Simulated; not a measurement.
# HgNaF6, PBE: a self-consistent calculation at fixed positions

Program: an electronic-structure code (development build), plane waves with its own PAW datasets. The cell is a known structure type with other elements put in, then strained and with its atoms displaced. It was generated, and needn't be a real material.

## Input

Lengths are in Å, energies in eV and positions fractional. Keys for the starting density, mixing and convergence are left out.

```yaml
crystal:
  lattice:
    - [5.369138, 0.070011, 0.061418]
    - [-2.623938, 4.461326, 0.02906]
    - [0.01634, -2.933769, 4.924924]
  atoms:
    - { symbol: Hg, position: [0.982977, 0.008163, 0.016328] }
    - { symbol: Na, position: [0.487023, 0.99481, 0.47406] }
    - { symbol: F, position: [0.36536, 0.24852, 0.258044] }
    - { symbol: F, position: [0.005559, 0.393332, 0.199135] }
    - { symbol: F, position: [0.778732, 0.830616, 0.232383] }
    - { symbol: F, position: [0.603493, 0.763966, 0.74641] }
    - { symbol: F, position: [0.962713, 0.557212, 0.747108] }
    - { symbol: F, position: [0.216182, 0.225467, 0.804177] }
kpoints:
  mp_grid: { grid: [4, 5, 4], shift: [0.0, 0.0, 0.0] }
magnetization:
  spin_polarized: false
scf:
  occupations: { method: fermi_dirac }
  lower_state_search: "off"
hamiltonian:
  pseudopotentials: { kind: paw }
  xc: pbe
basis:
  ecutwfc: 420
```

## Result

- Free energy: -20141.5896 eV per cell, -2517.6987 eV per atom (its zero depends on the PAW datasets)
- Energy extrapolated to zero smearing: -20141.4933 eV per cell
- Valence electrons: 71
- k-points at the start of the run: 42
- Spin: not polarised

Electrons near each atom are the smooth valence density's integral over a sphere (radii in Å: Hg 1.40, Na 1.40, F 0.96). The spheres may overlap, only waves up to 11 Å⁻¹ are summed, and the values aren't ionic charges.

| Atom | Electrons |
|---|---|
| Hg 1 | 19.70 |
| Na 2 | 8.18 |
| F 3 | 6.67 |
| F 4 | 6.81 |
| F 5 | 6.70 |
| F 6 | 6.62 |
| F 7 | 6.58 |
| F 8 | 6.60 |

Long-wave Fourier components of the smooth valence density, as its integral over the cell times exp(-iG·r), in electrons:

| h k l | d, Å | Re | Im |
|---|---|---|---|
| 0 0 1 | 4.963 | 12.7 | -2.78 |
| 1 0 0 | 4.491 | 13.6 | 1.43 |
| 1 -1 0 | 4.349 | 17.9 | 6.02 |
| 0 1 -1 | 4.272 | 14.0 | 2.05 |
| 1 -1 1 | 3.896 | 22.0 | 2.09 |
| 1 0 -1 | 3.894 | 22.2 | 1.61 |
| 0 1 0 | 3.892 | 15.7 | -2.84 |
| 1 0 1 | 2.956 | 22.3 | 0.07 |
| 1 -1 -1 | 2.874 | 19.1 | 5.53 |
| 0 1 -2 | 2.831 | 19.1 | -2.35 |
| 2 -1 0 | 2.683 | 0.62 | 1.20 |
| 1 1 -1 | 2.646 | 5.74 | 1.41 |
| 1 -2 1 | 2.587 | 6.58 | 1.58 |
| 0 1 1 | 2.512 | -2.04 | -6.96 |

This state isn't known to be the ground state.
